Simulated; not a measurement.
# Si2Lu2Y2, PBE: a self-consistent calculation at fixed positions

Program: an electronic-structure code (development build), plane waves with its own PAW datasets. The cell is a known structure type with other elements put in, at an estimated volume. It was generated, and needn't be a real material.

## Input

Lengths are in Å, energies in eV and positions fractional. Keys for the starting density, mixing and convergence are left out.

```yaml
crystal:
  lattice:
    - [2.270655, 3.932888, 0.0]
    - [-2.270655, 3.932888, 0.0]
    - [0.0, 0.0, 7.526218]
  atoms:
    - { symbol: Si, position: [0.3333, 0.3334, 0.825] }
    - { symbol: Si, position: [0.6666, 0.6667, 0.325] }
    - { symbol: Lu, position: [0.3333, 0.3334, 0.25] }
    - { symbol: Lu, position: [0.6666, 0.6667, 0.75] }
    - { symbol: "Y", position: [0.0, 0.0, 0.0341] }
    - { symbol: "Y", position: [0.0, 0.0, 0.5341] }
kpoints:
  mp_grid: { grid: [5, 5, 3], shift: [0.0, 0.0, 0.0] }
magnetization:
  spin_polarized: false
scf:
  occupations: { method: fermi_dirac }
  lower_state_search: "off"
hamiltonian:
  pseudopotentials: { kind: paw }
  xc: pbe
basis:
  ecutwfc: 420
```

## Result

- Free energy: -38435.4938 eV per cell, -6405.9156 eV per atom (its zero depends on the PAW datasets)
- Energy extrapolated to zero smearing: -38435.4038 eV per cell
- Valence electrons: 80
- k-points at the start of the run: 24
- Spin: not polarised

Electrons near each atom are the smooth valence density's integral over a sphere (radii in Å: Si 1.40, Lu 1.40, Y 1.40). The spheres may overlap, only waves up to 11 Å⁻¹ are summed, and the values aren't ionic charges.

| Atom | Electrons |
|---|---|
| Si 1 | 3.45 |
| Si 2 | 3.45 |
| Lu 3 | 23.13 |
| Lu 4 | 23.13 |
| Y 5 | 8.98 |
| Y 6 | 8.98 |

Long-wave Fourier components of the smooth valence density, as its integral over the cell times exp(-iG·r), in electrons:

| h k l | d, Å | Re | Im |
|---|---|---|---|
| 0 1 0 | 3.933 | -7.94 | 0.01 |
| 1 0 0 | 3.933 | -7.94 | -0.01 |
| 1 1 0 | 3.933 | -7.93 | 0.00 |
| 0 0 2 | 3.763 | -28.8 | -2.31 |
| 0 1 1 | 3.486 | -29.7 | -1.24 |
| 0 1 -1 | 3.486 | 29.7 | -1.26 |
| 1 0 1 | 3.486 | -29.7 | -1.26 |
| 1 0 -1 | 3.486 | 29.7 | -1.24 |
| 1 1 1 | 3.486 | 29.7 | 1.25 |
| 1 1 -1 | 3.486 | -29.7 | 1.25 |
| 0 1 2 | 2.719 | 25.0 | -4.45 |
| 0 1 -2 | 2.719 | 25.0 | 4.44 |
| 1 0 2 | 2.719 | 25.0 | -4.44 |
| 1 0 -2 | 2.719 | 25.0 | 4.45 |

This state isn't known to be the ground state.
